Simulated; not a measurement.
# Sb6CsI, PBEsol: a self-consistent calculation at fixed positions

Program: an electronic-structure code (development build), plane waves with its own PAW datasets. The cell is a known structure type with other elements put in, at an estimated volume, with no exact symmetry. It was generated, and needn't be a real material.

## Input

Lengths are in Å, energies in eV and positions fractional. Keys for the starting density, mixing and convergence are left out.

```yaml
crystal:
  lattice:
    - [6.35059853, -0.1119902, -0.07208531]
    - [-0.83028324, 6.54428507, 0.06205246]
    - [-0.7758425, -0.7677979, 6.35869044]
  atoms:
    - { symbol: Sb, position: [0.07296, 0.801598, 0.697215] }
    - { symbol: Sb, position: [0.710162, 0.074032, 0.810235] }
    - { symbol: Sb, position: [0.816406, 0.716887, 0.069715] }
    - { symbol: Sb, position: [0.911992, 0.187661, 0.305456] }
    - { symbol: Sb, position: [0.308162, 0.918431, 0.19621] }
    - { symbol: Sb, position: [0.184631, 0.308181, 0.928451] }
    - { symbol: Cs, position: [0.489175, 0.486651, 0.502882] }
    - { symbol: I, position: [0.007149, 0.01077, 0.995446] }
kpoints:
  mp_grid: { grid: [3, 3, 3], shift: [0.5, 0.5, 0.0] }
magnetization:
  spin_polarized: false
scf:
  occupations: { method: fermi_dirac }
  lower_state_search: "off"
hamiltonian:
  pseudopotentials: { kind: paw }
  xc: pbesol
basis:
  ecutwfc: 420
```

## Result

- Free energy: -51446.1955 eV per cell, -6430.7744 eV per atom (its zero depends on the PAW datasets)
- Energy extrapolated to zero smearing: -51446.0771 eV per cell
- Valence electrons: 116
- k-points at the start of the run: 14
- Spin: not polarised

Electrons near each atom are the smooth valence density's integral over a sphere (radii in Å: Sb 1.40, Cs 1.40, I 1.40). The spheres may overlap, only waves up to 11 Å⁻¹ are summed, and the values aren't ionic charges.

| Atom | Electrons |
|---|---|
| Sb 1 | 13.27 |
| Sb 2 | 13.48 |
| Sb 3 | 13.41 |
| Sb 4 | 13.24 |
| Sb 5 | 13.28 |
| Sb 6 | 13.46 |
| Cs 7 | 6.69 |
| I 8 | 16.87 |

Long-wave Fourier components of the smooth valence density, as its integral over the cell times exp(-iG·r), in electrons:

| h k l | d, Å | Re | Im |
|---|---|---|---|
| 0 1 0 | 6.486 | 32.8 | -0.15 |
| 0 0 1 | 6.356 | 31.9 | 0.56 |
| 1 0 0 | 6.220 | 33.2 | 0.35 |
| 1 -1 0 | 4.891 | 16.8 | 2.95 |
| 0 1 -1 | 4.824 | 18.2 | 1.23 |
| 1 0 -1 | 4.807 | 19.2 | -2.20 |
| 0 1 1 | 4.300 | 15.5 | -0.95 |
| 1 1 0 | 4.173 | 16.1 | 2.38 |
| 1 0 1 | 4.155 | 15.6 | 1.95 |
| 1 -1 -1 | 3.929 | 17.9 | 0.41 |
| 1 -1 1 | 3.825 | 17.8 | 3.56 |
| 1 1 -1 | 3.798 | 15.7 | -0.23 |
| 1 1 1 | 3.243 | -40.7 | -0.45 |
| 0 2 0 | 3.243 | -5.42 | 1.18 |

This state isn't known to be the ground state.
